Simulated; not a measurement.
# CsF6Bi, r2SCAN: a self-consistent calculation at fixed positions

Program: an electronic-structure code (development build), plane waves with its own PAW datasets. The cell matches entry 1527499 of the Crystallography Open Database, at 0.974 times its volume per atom.

## Input

Lengths are in Å, energies in eV and positions fractional. Keys for the starting density, mixing and convergence are left out.

```yaml
crystal:
  lattice:
    - [3.929925, 2.268939, 2.733602]
    - [-3.929925, 2.268939, 2.733602]
    - [0.0, -4.537889, 2.733602]
  atoms:
    - { symbol: Cs, position: [0.5, 0.5, 0.5] }
    - { symbol: F, position: [0.716, 0.789, 0.103] }
    - { symbol: F, position: [0.103, 0.716, 0.789] }
    - { symbol: F, position: [0.789, 0.103, 0.716] }
    - { symbol: F, position: [0.284, 0.211, 0.897] }
    - { symbol: F, position: [0.897, 0.284, 0.211] }
    - { symbol: F, position: [0.211, 0.897, 0.284] }
    - { symbol: Bi, position: [0.0, 0.0, 0.0] }
kpoints:
  mp_grid: { grid: [4, 4, 4], shift: [0.5, 0.5, 0.5] }
magnetization:
  spin_polarized: false
scf:
  occupations: { method: fermi_dirac, width: 0.0139 }
  lower_state_search: "off"
hamiltonian:
  pseudopotentials: { kind: paw }
  xc: r2scan
basis:
  ecutwfc: 500
```

## Result

- Free energy: -22956.9558 eV per cell, -2869.6195 eV per atom (its zero depends on the PAW datasets)
- Energy extrapolated to zero smearing: -22956.9558 eV per cell
- Valence electrons: 66
- k-points at the start of the run: 12
- Spin: not polarised

Electrons near each atom are the smooth valence density's integral over a sphere (radii in Å: Cs 1.40, F 0.96, Bi 1.40). The spheres may overlap, only waves up to 11 Å⁻¹ are summed, and the values aren't ionic charges.

| Atom | Electrons |
|---|---|
| Cs 1 | 6.69 |
| F 2 | 6.76 |
| F 3 | 6.76 |
| F 4 | 6.76 |
| F 5 | 6.76 |
| F 6 | 6.76 |
| F 7 | 6.76 |
| Bi 8 | 13.74 |

Long-wave Fourier components of the smooth valence density, as its integral over the cell times exp(-iG·r), in electrons:

| h k l | d, Å | Re | Im |
|---|---|---|---|
| 0 1 0 | 5.238 | 16.2 | 0.00 |
| 0 0 1 | 5.238 | 16.2 | 0.00 |
| 1 0 0 | 5.238 | 16.2 | 0.00 |
| 1 -1 0 | 3.930 | 11.1 | 0.00 |
| 0 1 -1 | 3.930 | 11.1 | 0.00 |
| 1 0 -1 | 3.930 | 11.1 | 0.00 |
| 0 1 1 | 3.512 | 15.2 | 0.00 |
| 1 0 1 | 3.512 | 15.2 | 0.00 |
| 1 1 0 | 3.512 | 15.2 | 0.00 |
| 1 -1 1 | 3.143 | 11.6 | 0.00 |
| 1 -1 -1 | 3.143 | 11.6 | 0.00 |
| 1 1 -1 | 3.143 | 11.6 | 0.00 |
| 1 1 1 | 2.734 | -19.7 | 0.00 |
| 0 2 0 | 2.619 | -6.52 | 0.00 |

This state isn't known to be the ground state.
